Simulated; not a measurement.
# ScI4, PBE: a self-consistent calculation at fixed positions

Program: an electronic-structure code (development build), plane waves with its own PAW datasets. The system is an isolated atom, molecule or cluster in a periodic box.

## Input

Lengths are in Å, energies in eV and positions fractional. Keys for the starting density, mixing and convergence are left out.

```yaml
crystal:
  lattice:
    - [14.109181, 0.0, 0.0]
    - [0.0, 14.109181, 0.0]
    - [0.0, 0.0, 14.109181]
  atoms:
    - { symbol: Sc, position: [0.5, 0.5, 0.5] }
    - { symbol: I, position: [0.620349222, 0.620349222, 0.620349222] }
    - { symbol: I, position: [0.620349222, 0.379650778, 0.379650778] }
    - { symbol: I, position: [0.379650778, 0.620349222, 0.379650778] }
    - { symbol: I, position: [0.379650778, 0.379650778, 0.620349222] }
kpoints:
  mp_grid: { grid: [1, 1, 1], shift: [0.0, 0.0, 0.0] }
magnetization:
  spin_polarized: false
scf:
  occupations: { method: fermi_dirac }
  lower_state_search: "off"
hamiltonian:
  pseudopotentials: { kind: paw }
  xc: pbe
total_charge: -1
basis:
  ecutwfc: 420
```

## Result

- Free energy: -32195.7087 eV per cell, -6439.1417 eV per atom (its zero depends on the PAW datasets)
- Energy extrapolated to zero smearing: -32195.7087 eV per cell
- Valence electrons: 80
- k-points at the start of the run: 1
- Spin: not polarised

Electrons near each atom are the smooth valence density's integral over a sphere (radii in Å: Sc 1.40, I 1.40). The spheres may overlap, only waves up to 11 Å⁻¹ are summed, and the values aren't ionic charges.

| Atom | Electrons |
|---|---|
| Sc 1 | 9.22 |
| I 2 | 15.08 |
| I 3 | 15.08 |
| I 4 | 15.08 |
| I 5 | 15.08 |

Long-wave Fourier components of the smooth valence density, as its integral over the cell times exp(-iG·r), in electrons:

| h k l | d, Å | Re | Im |
|---|---|---|---|
| 0 0 1 | 14.109 | -59.2 | 0.00 |
| 0 1 0 | 14.109 | -59.2 | 0.00 |
| 1 0 0 | 14.109 | -59.2 | 0.00 |
| 0 1 1 | 9.977 | 44.5 | 0.00 |
| 0 1 -1 | 9.977 | 44.5 | 0.00 |
| 1 0 1 | 9.977 | 44.5 | 0.00 |
| 1 0 -1 | 9.977 | 44.5 | 0.00 |
| 1 1 0 | 9.977 | 44.5 | 0.00 |
| 1 -1 0 | 9.977 | 44.5 | 0.00 |
| 1 1 1 | 8.146 | -34.0 | -20.4 |
| 1 1 -1 | 8.146 | -34.0 | 20.4 |
| 1 -1 1 | 8.146 | -34.0 | 20.4 |
| 1 -1 -1 | 8.146 | -34.0 | -20.4 |
| 0 0 2 | 7.055 | 13.0 | 0.00 |

This state isn't known to be the ground state.
